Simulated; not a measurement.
# PbTe, r2SCAN: a self-consistent calculation at fixed positions

Program: an electronic-structure code (development build), plane waves with its own PAW datasets. The cell matches entry 9011357 of the Crystallography Open Database, at 0.983 times its volume per atom.

## Input

Lengths are in Å, energies in eV and positions fractional. Keys for the starting density, mixing and convergence are left out.

```yaml
crystal:
  lattice:
    - [0.0, 3.20059371, 3.20059371]
    - [3.20059371, 0.0, 3.20059371]
    - [3.20059371, 3.20059371, 0.0]
  atoms:
    - { symbol: Pb, position: [0.0, 0.0, 0.0] }
    - { symbol: Te, position: [0.5, 0.5, 0.5] }
kpoints:
  mp_grid: { grid: [5, 5, 5], shift: [0.0, 0.0, 0.0] }
magnetization:
  spin_polarized: false
scf:
  occupations: { method: fermi_dirac }
  lower_state_search: "off"
hamiltonian:
  pseudopotentials: { kind: paw }
  xc: r2scan
basis:
  ecutwfc: 500
```

## Result

- Free energy: -18916.6488 eV per cell, -9458.3244 eV per atom (its zero depends on the PAW datasets)
- Energy extrapolated to zero smearing: -18916.6487 eV per cell
- Valence electrons: 30
- k-points at the start of the run: 10
- Spin: not polarised

Electrons near each atom are the smooth valence density's integral over a sphere (radii in Å: Pb 1.40, Te 1.40). The spheres may overlap, only waves up to 11 Å⁻¹ are summed, and the values aren't ionic charges.

| Atom | Electrons |
|---|---|
| Pb 1 | 11.89 |
| Te 2 | 14.15 |

Long-wave Fourier components of the smooth valence density, as its integral over the cell times exp(-iG·r), in electrons:

| h k l | d, Å | Re | Im |
|---|---|---|---|
| 0 1 0 | 3.696 | -2.10 | 0.00 |
| 1 0 0 | 3.696 | -2.10 | 0.00 |
| 1 1 1 | 3.696 | -2.10 | 0.00 |
| 0 0 1 | 3.696 | -2.10 | 0.00 |
| 0 1 1 | 3.201 | 17.9 | 0.00 |
| 1 0 1 | 3.201 | 17.9 | 0.00 |
| 1 1 0 | 3.201 | 17.9 | 0.00 |
| 0 1 -1 | 2.263 | 12.2 | 0.00 |
| 1 0 -1 | 2.263 | 12.2 | 0.00 |
| 1 1 2 | 2.263 | 12.2 | 0.00 |
| 1 2 1 | 2.263 | 12.2 | 0.00 |
| 1 -1 0 | 2.263 | 12.2 | 0.00 |
| 2 1 1 | 2.263 | 12.2 | 0.00 |
| 0 2 1 | 1.930 | -1.61 | 0.00 |

This state isn't known to be the ground state.
